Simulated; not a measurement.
# Na2Zn2As2, r2SCAN: a self-consistent calculation at fixed positions

Program: an electronic-structure code (development build), plane waves with its own PAW datasets. The cell is a known structure type with other elements put in, then strained and with its atoms displaced. It was generated, and needn't be a real material.

## Input

Lengths are in Å, energies in eV and positions fractional. Keys for the starting density, mixing and convergence are left out.

```yaml
crystal:
  lattice:
    - [3.640626, -0.067728, -0.098004]
    - [-1.878968, 3.327038, 0.150443]
    - [-0.23711, 0.283391, 9.251601]
  atoms:
    - { symbol: Na, position: [0.043058, 0.006313, 0.98352] }
    - { symbol: Na, position: [0.985854, 0.980666, 0.522701] }
    - { symbol: Zn, position: [0.320734, 0.584187, 0.737149] }
    - { symbol: Zn, position: [0.708992, 0.36438, 0.223365] }
    - { symbol: As, position: [0.318299, 0.651529, 0.249683] }
    - { symbol: As, position: [0.726909, 0.287456, 0.757758] }
kpoints:
  mp_grid: { grid: [6, 6, 2], shift: [0.0, 0.0, 0.0] }
magnetization:
  spin_polarized: false
scf:
  occupations: { method: cold, width: 0.0351 }
  lower_state_search: "off"
hamiltonian:
  pseudopotentials: { kind: paw }
  xc: r2scan
basis:
  ecutwfc: 500
```

## Result

- Free energy: -19356.3998 eV per cell, -3226.0666 eV per atom (its zero depends on the PAW datasets)
- Energy extrapolated to zero smearing: -19356.3998 eV per cell
- Valence electrons: 72
- k-points at the start of the run: 40
- Spin: not polarised

Electrons near each atom are the smooth valence density's integral over a sphere (radii in Å: Na 1.40, Zn 1.40, As 1.40). The spheres may overlap, only waves up to 11 Å⁻¹ are summed, and the values aren't ionic charges.

| Atom | Electrons |
|---|---|
| Na 1 | 8.32 |
| Na 2 | 8.29 |
| Zn 3 | 12.51 |
| Zn 4 | 12.35 |
| As 5 | 14.85 |
| As 6 | 15.02 |

Long-wave Fourier components of the smooth valence density, as the integral over the cell of the density times exp(-iG·r), in electrons:

| h k l | d, Å | Re | Im |
|---|---|---|---|
| 0 0 1 | 9.229 | 1.76 | 2.17 |
| 0 0 2 | 4.615 | -29.9 | -4.39 |
| 0 1 0 | 3.287 | -8.51 | -3.36 |
| 1 -1 0 | 3.228 | -7.37 | 4.97 |
| 0 1 1 | 3.157 | 7.53 | 0.47 |
| 1 0 0 | 3.136 | 1.61 | 0.19 |
| 1 -1 -1 | 3.121 | 1.12 | -4.57 |
| 0 0 3 | 3.076 | -3.34 | 4.12 |
| 0 1 -1 | 3.039 | -8.04 | -6.34 |
| 1 0 -1 | 2.984 | 3.20 | -2.79 |
| 1 -1 1 | 2.979 | -3.86 | -2.09 |
| 1 0 1 | 2.956 | -3.80 | 2.91 |
| 0 1 2 | 2.756 | 31.9 | 5.87 |
| 1 -1 -2 | 2.743 | 31.0 | -8.18 |

This state isn't known to be the ground state.
